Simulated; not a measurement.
# Ge2O6Li4, PBE: a self-consistent calculation at fixed positions

Program: an electronic-structure code (development build), plane waves with its own PAW datasets. The cell is disordered. It was generated, and needn't be a real material.

## Input

Lengths are in Å, energies in eV and positions fractional. Keys for the starting density, mixing and convergence are left out.

```yaml
crystal:
  lattice:
    - [4.657967, -0.155175, 0.036813]
    - [-0.23044, 6.243311, -0.302968]
    - [0.179473, 0.319922, 4.470805]
  atoms:
    - { symbol: Ge, position: [0.11498, 0.54377, 0.928675] }
    - { symbol: Ge, position: [0.678429, 0.550976, 0.660632] }
    - { symbol: O, position: [0.048895, 0.644686, 0.375351] }
    - { symbol: O, position: [0.982746, 0.232099, 0.089952] }
    - { symbol: Li, position: [0.556219, 0.684095, 0.164442] }
    - { symbol: Li, position: [0.072987, 0.958538, 0.828613] }
    - { symbol: Li, position: [0.709271, 0.17859, 0.489312] }
    - { symbol: Li, position: [0.452876, 0.246926, 0.001803] }
    - { symbol: O, position: [0.335876, 0.743867, 0.58848] }
    - { symbol: O, position: [0.832144, 0.856153, 0.453688] }
    - { symbol: O, position: [0.598827, 0.921533, 0.809614] }
    - { symbol: O, position: [0.183309, 0.238961, 0.417305] }
kpoints:
  mp_grid: { grid: [4, 3, 4], shift: [0.5, 0.5, 0.5] }
magnetization:
  spin_polarized: false
scf:
  occupations: { method: fermi_dirac }
  lower_state_search: "off"
hamiltonian:
  pseudopotentials: { kind: paw }
  xc: pbe
basis:
  ecutwfc: 420
```

## Result

- Free energy: -12802.4919 eV per cell, -1066.8743 eV per atom (its zero depends on the PAW datasets)
- Energy extrapolated to zero smearing: -12802.4569 eV per cell
- Valence electrons: 76
- k-points at the start of the run: 24
- Spin: not polarised

Electrons near each atom are the smooth valence density's integral over a sphere (radii in Å: Ge 1.40, O 0.95, Li 1.40). The spheres may overlap, only waves up to 11 Å⁻¹ are summed, and the values aren't ionic charges.

| Atom | Electrons |
|---|---|
| Ge 1 | 13.07 |
| Ge 2 | 13.12 |
| O 3 | 5.52 |
| O 4 | 5.48 |
| Li 5 | 3.18 |
| Li 6 | 2.93 |
| Li 7 | 2.99 |
| Li 8 | 2.89 |
| O 9 | 5.53 |
| O 10 | 5.47 |
| O 11 | 5.46 |
| O 12 | 5.38 |

Long-wave Fourier components of the smooth valence density, as the integral over the cell of the density times exp(-iG·r), in electrons:

| h k l | d, Å | Re | Im |
|---|---|---|---|
| 0 1 0 | 6.237 | -15.5 | 11.3 |
| 1 0 0 | 4.644 | 8.74 | 1.45 |
| 0 0 1 | 4.480 | -4.90 | 11.6 |
| 1 -1 0 | 3.860 | -1.31 | 7.33 |
| 0 1 1 | 3.682 | -12.2 | -13.5 |
| 1 1 0 | 3.604 | -8.57 | -0.53 |
| 0 1 -1 | 3.597 | 5.84 | -1.61 |
| 1 0 1 | 3.303 | -0.24 | -16.8 |
| 1 0 -1 | 3.151 | 10.5 | 1.38 |
| 0 2 0 | 3.119 | 0.95 | -11.0 |
| 1 -1 1 | 2.959 | -7.38 | 6.07 |
| 1 -1 -1 | 2.890 | -13.2 | 10.6 |
| 1 1 1 | 2.880 | 0.11 | 6.35 |
| 1 1 -1 | 2.741 | -8.78 | 4.04 |

This state isn't known to be the ground state.
